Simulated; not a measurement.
# HgSe, a composed functional: a self-consistent calculation at fixed positions

Program: an electronic-structure code (development build), plane waves with its own PAW datasets. The cell is a known structure type with other elements put in, at an estimated volume. It was generated, and needn't be a real material.

## Input

Lengths are in Å, energies in eV and positions fractional. Keys for the starting density, mixing and convergence are left out.

```yaml
crystal:
  lattice:
    - [0.0, 3.143501, 3.143501]
    - [3.143501, 0.0, 3.143501]
    - [3.143501, 3.143501, 0.0]
  atoms:
    - { symbol: Hg, position: [0.25, 0.25, 0.25] }
    - { symbol: Se, position: [0.0, 0.0, 0.0] }
kpoints:
  mp_grid: { grid: [5, 5, 5], shift: [0.0, 0.0, 0.0] }
magnetization:
  spin_polarized: false
scf:
  occupations: { method: fermi_dirac, width: 0.0745 }
  lower_state_search: "off"
hamiltonian:
  pseudopotentials: { kind: paw }
  xc: { exchange: r2scan, correlation: pbe }
basis:
  ecutwfc: 500
```

## Result

- Free energy: -19304.1366 eV per cell, -9652.0683 eV per atom (its zero depends on the PAW datasets)
- Energy extrapolated to zero smearing: -19304.1350 eV per cell
- Valence electrons: 36
- k-points at the start of the run: 10
- Spin: not polarised

Electrons near each atom are the smooth valence density's integral over a sphere (radii in Å: Hg 1.40, Se 1.40). The spheres may overlap, only waves up to 11 Å⁻¹ are summed, and the values aren't ionic charges.

| Atom | Electrons |
|---|---|
| Hg 1 | 18.49 |
| Se 2 | 15.01 |

Long-wave Fourier components of the smooth valence density, as its integral over the cell times exp(-iG·r), in electrons:

| h k l | d, Å | Re | Im |
|---|---|---|---|
| 1 1 1 | 3.630 | 12.1 | 14.3 |
| 0 1 0 | 3.630 | 12.1 | -14.3 |
| 1 0 0 | 3.630 | 12.1 | -14.3 |
| 0 0 1 | 3.630 | 12.1 | -14.3 |
| 0 1 1 | 3.143 | -1.77 | 0.00 |
| 1 0 1 | 3.143 | -1.77 | 0.00 |
| 1 1 0 | 3.143 | -1.77 | 0.00 |
| 0 1 -1 | 2.223 | 17.7 | 0.00 |
| 1 0 -1 | 2.223 | 17.7 | 0.00 |
| 1 1 2 | 2.223 | 17.7 | 0.00 |
| 1 2 1 | 2.223 | 17.7 | 0.00 |
| 1 -1 0 | 2.223 | 17.7 | 0.00 |
| 2 1 1 | 2.223 | 17.7 | 0.00 |
| 0 1 2 | 1.896 | 7.31 | 7.14 |

This state isn't known to be the ground state.
